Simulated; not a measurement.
# P4B4Au2, a composed functional: a self-consistent calculation at fixed positions

Program: an electronic-structure code (development build), plane waves with its own PAW datasets. The cell is a known structure type with other elements put in, at an estimated volume. It was generated, and needn't be a real material.

## Input

Lengths are in Å, energies in eV and positions fractional. Keys for the starting density, mixing and convergence are left out.

```yaml
crystal:
  lattice:
    - [5.709711, 0.0, 0.0]
    - [0.0, 5.709711, 0.0]
    - [0.0, 0.0, 3.78581]
  atoms:
    - { symbol: P, position: [0.163, 0.663, 0.5] }
    - { symbol: P, position: [0.337, 0.163, 0.5] }
    - { symbol: P, position: [0.837, 0.337, 0.5] }
    - { symbol: P, position: [0.663, 0.837, 0.5] }
    - { symbol: B, position: [0.364, 0.864, 0.5] }
    - { symbol: B, position: [0.136, 0.364, 0.5] }
    - { symbol: B, position: [0.636, 0.136, 0.5] }
    - { symbol: B, position: [0.864, 0.636, 0.5] }
    - { symbol: Au, position: [0.0, 0.0, 0.0] }
    - { symbol: Au, position: [0.5, 0.5, 0.0] }
kpoints:
  mp_grid: { grid: [3, 3, 5], shift: [0.5, 0.5, 0.0] }
magnetization:
  spin_polarized: false
scf:
  occupations: { method: fermi_dirac, width: 0.1338 }
  lower_state_search: "off"
hamiltonian:
  pseudopotentials: { kind: paw }
  xc: { exchange: { pbe: 0.37, rpbe: 0.63 }, correlation: lyp }
basis:
  ecutwfc: 420
```

## Result

- Free energy: -29934.9163 eV per cell, -2993.4916 eV per atom (its zero depends on the PAW datasets)
- Energy extrapolated to zero smearing: -29934.8600 eV per cell
- Valence electrons: 70
- k-points at the start of the run: 9
- Spin: not polarised

Electrons near each atom are the smooth valence density's integral over a sphere (radii in Å: P 1.39, B 1.15, Au 1.40). The spheres may overlap, only waves up to 11 Å⁻¹ are summed, and the values aren't ionic charges.

| Atom | Electrons |
|---|---|
| P 1 | 6.01 |
| P 2 | 6.01 |
| P 3 | 6.01 |
| P 4 | 6.01 |
| B 5 | 4.08 |
| B 6 | 4.08 |
| B 7 | 4.08 |
| B 8 | 4.08 |
| Au 9 | 17.86 |
| Au 10 | 17.86 |

Long-wave Fourier components of the smooth valence density, as its integral over the cell times exp(-iG·r), in electrons:

| h k l | d, Å | Re | Im |
|---|---|---|---|
| 1 1 0 | 4.037 | 22.1 | 0.00 |
| 1 -1 0 | 4.037 | 22.1 | 0.00 |
| 0 0 1 | 3.786 | 9.56 | 0.00 |
| 0 2 0 | 2.855 | 18.7 | 0.00 |
| 2 0 0 | 2.855 | 18.7 | 0.00 |
| 1 1 1 | 2.762 | 25.8 | 0.00 |
| 1 1 -1 | 2.762 | 25.8 | 0.00 |
| 1 -1 1 | 2.762 | 25.8 | 0.00 |
| 1 -1 -1 | 2.762 | 25.8 | 0.00 |
| 1 2 0 | 2.554 | -0.09 | 0.00 |
| 1 -2 0 | 2.554 | 0.09 | 0.00 |
| 2 1 0 | 2.554 | 0.09 | 0.00 |
| 2 -1 0 | 2.554 | -0.09 | 0.00 |
| 0 2 1 | 2.279 | 19.4 | 0.00 |

This state isn't known to be the ground state.
